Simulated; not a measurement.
# I2CH2, PBE: a self-consistent calculation at fixed positions

Program: an electronic-structure code (development build), plane waves with its own PAW datasets. The cell is strained, with displaced atoms. It was generated, and needn't be a real material.

## Input

Lengths are in Å, energies in eV and positions fractional. Keys for the starting density, mixing and convergence are left out.

```yaml
crystal:
  lattice:
    - [-3.678289, -0.003005, 2.392774]
    - [3.683938, -0.000736, 2.401477]
    - [0.004853, 6.612037, 2.391972]
  atoms:
    - { symbol: I, position: [0.102855, 0.111895, 0.246702] }
    - { symbol: I, position: [0.389047, 0.380141, 0.716569] }
    - { symbol: C, position: [0.992388, 0.992979, 0.016138] }
    - { symbol: H, position: [0.743537, 0.988061, 0.01364] }
    - { symbol: H, position: [0.975355, 0.766943, 0.013475] }
kpoints:
  mp_grid: { grid: [5, 5, 3], shift: [0.0, 0.5, 0.0] }
magnetization:
  spin_polarized: false
scf:
  occupations: { method: fermi_dirac }
  lower_state_search: "off"
hamiltonian:
  pseudopotentials: { kind: paw }
  xc: pbe
basis:
  ecutwfc: 420
```

## Result

- Free energy: -15307.0418 eV per cell, -3061.4084 eV per atom (its zero depends on the PAW datasets)
- Energy extrapolated to zero smearing: -15307.0418 eV per cell
- Valence electrons: 40
- k-points at the start of the run: 38
- Spin: not polarised

Electrons near each atom are the smooth valence density's integral over a sphere (radii in Å: I 1.40, C 1.06, H 0.66). The spheres may overlap, only waves up to 11 Å⁻¹ are summed, and the values aren't ionic charges.

| Atom | Electrons |
|---|---|
| I 1 | 15.37 |
| I 2 | 15.05 |
| C 3 | 4.47 |
| H 4 | 0.87 |
| H 5 | 1.04 |

Long-wave Fourier components of the smooth valence density, as its integral over the cell times exp(-iG·r), in electrons:

| h k l | d, Å | Re | Im |
|---|---|---|---|
| 0 0 1 | 6.614 | 2.44 | -0.77 |
| 0 1 0 | 3.849 | 4.06 | -15.1 |
| 0 1 1 | 3.847 | 6.00 | -15.7 |
| 1 0 0 | 3.842 | 3.91 | -14.0 |
| 1 0 1 | 3.839 | 6.04 | -16.6 |
| 1 -1 0 | 3.681 | 26.3 | 0.04 |
| 0 0 2 | 3.307 | -17.2 | -5.66 |
| 1 -1 -1 | 3.217 | -0.36 | 0.67 |
| 1 -1 1 | 3.216 | 2.01 | -0.34 |
| 0 1 -1 | 2.973 | 4.34 | 17.2 |
| 1 0 -1 | 2.970 | 4.32 | 17.9 |
| 0 1 2 | 2.970 | -1.00 | 15.6 |
| 1 0 2 | 2.966 | -0.91 | 14.9 |
| 1 -1 -2 | 2.461 | -13.7 | 4.13 |

This state isn't known to be the ground state.
